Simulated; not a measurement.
# Te4Th2I4, r2SCAN: a self-consistent calculation at fixed positions

Program: an electronic-structure code (development build), plane waves with its own PAW datasets. The cell is strained, with displaced atoms. It was generated, and needn't be a real material.

## Input

Lengths are in Å, energies in eV and positions fractional. Keys for the starting density, mixing and convergence are left out.

```yaml
crystal:
  lattice:
    - [7.521081, 0.00316, 0.007929]
    - [3.757577, -7.040947, 0.014105]
    - [2.751246, 0.011345, -7.067059]
  atoms:
    - { symbol: Te, position: [0.095827, 0.004378, 0.646169] }
    - { symbol: Te, position: [0.843428, 0.013551, 0.307891] }
    - { symbol: Th, position: [0.149656, 0.732354, 0.026663] }
    - { symbol: Th, position: [0.863667, 0.263713, 0.994567] }
    - { symbol: Te, position: [0.655949, 0.977709, 0.151924] }
    - { symbol: Te, position: [0.344695, 0.974219, 0.871965] }
    - { symbol: I, position: [0.437976, 0.594203, 0.270843] }
    - { symbol: I, position: [0.015983, 0.554566, 0.740736] }
    - { symbol: I, position: [0.555329, 0.393099, 0.73255] }
    - { symbol: I, position: [0.010383, 0.435053, 0.223113] }
kpoints:
  mp_grid: { grid: [3, 3, 3], shift: [0.5, 0.0, 0.5] }
magnetization:
  spin_polarized: false
scf:
  occupations: { method: gaussian, width: 0.156 }
  lower_state_search: "off"
hamiltonian:
  pseudopotentials: { kind: paw }
  xc: r2scan
total_charge: 1
basis:
  ecutwfc: 500
```

## Result

- Free energy: -84595.6299 eV per cell, -8459.5630 eV per atom (its zero depends on the PAW datasets)
- Energy extrapolated to zero smearing: -84595.5775 eV per cell
- Valence electrons: 155
- k-points at the start of the run: 14
- Spin: not polarised

Electrons near each atom are the smooth valence density's integral over a sphere (radii in Å: Te 1.40, Th 1.40, I 1.40). The spheres may overlap, only waves up to 11 Å⁻¹ are summed, and the values aren't ionic charges.

| Atom | Electrons |
|---|---|
| Te 1 | 14.02 |
| Te 2 | 14.60 |
| Th 3 | 8.61 |
| Th 4 | 8.54 |
| Te 5 | 14.41 |
| Te 6 | 14.17 |
| I 7 | 15.12 |
| I 8 | 15.09 |
| I 9 | 15.07 |
| I 10 | 15.16 |

Long-wave Fourier components of the smooth valence density, as its integral over the cell times exp(-iG·r), in electrons:

| h k l | d, Å | Re | Im |
|---|---|---|---|
| 0 0 1 | 7.070 | 21.1 | -4.24 |
| 0 1 0 | 7.043 | 1.72 | 0.75 |
| 1 1 0 | 6.277 | 18.6 | 3.17 |
| 1 0 0 | 6.276 | 16.6 | 0.18 |
| 1 0 1 | 5.704 | 18.7 | 0.89 |
| 1 1 1 | 5.694 | 4.22 | -0.09 |
| 0 1 -1 | 4.997 | -3.08 | 4.50 |
| 0 1 1 | 4.982 | 10.7 | -1.07 |
| 1 1 -1 | 4.085 | -25.0 | -5.60 |
| 1 0 -1 | 4.081 | -24.0 | -2.30 |
| 1 2 0 | 3.902 | -1.10 | -3.89 |
| 1 -1 0 | 3.901 | -16.8 | 8.60 |
| 1 -1 1 | 3.754 | 28.2 | 1.85 |
| 1 2 1 | 3.746 | 41.7 | 6.73 |

This state isn't known to be the ground state.
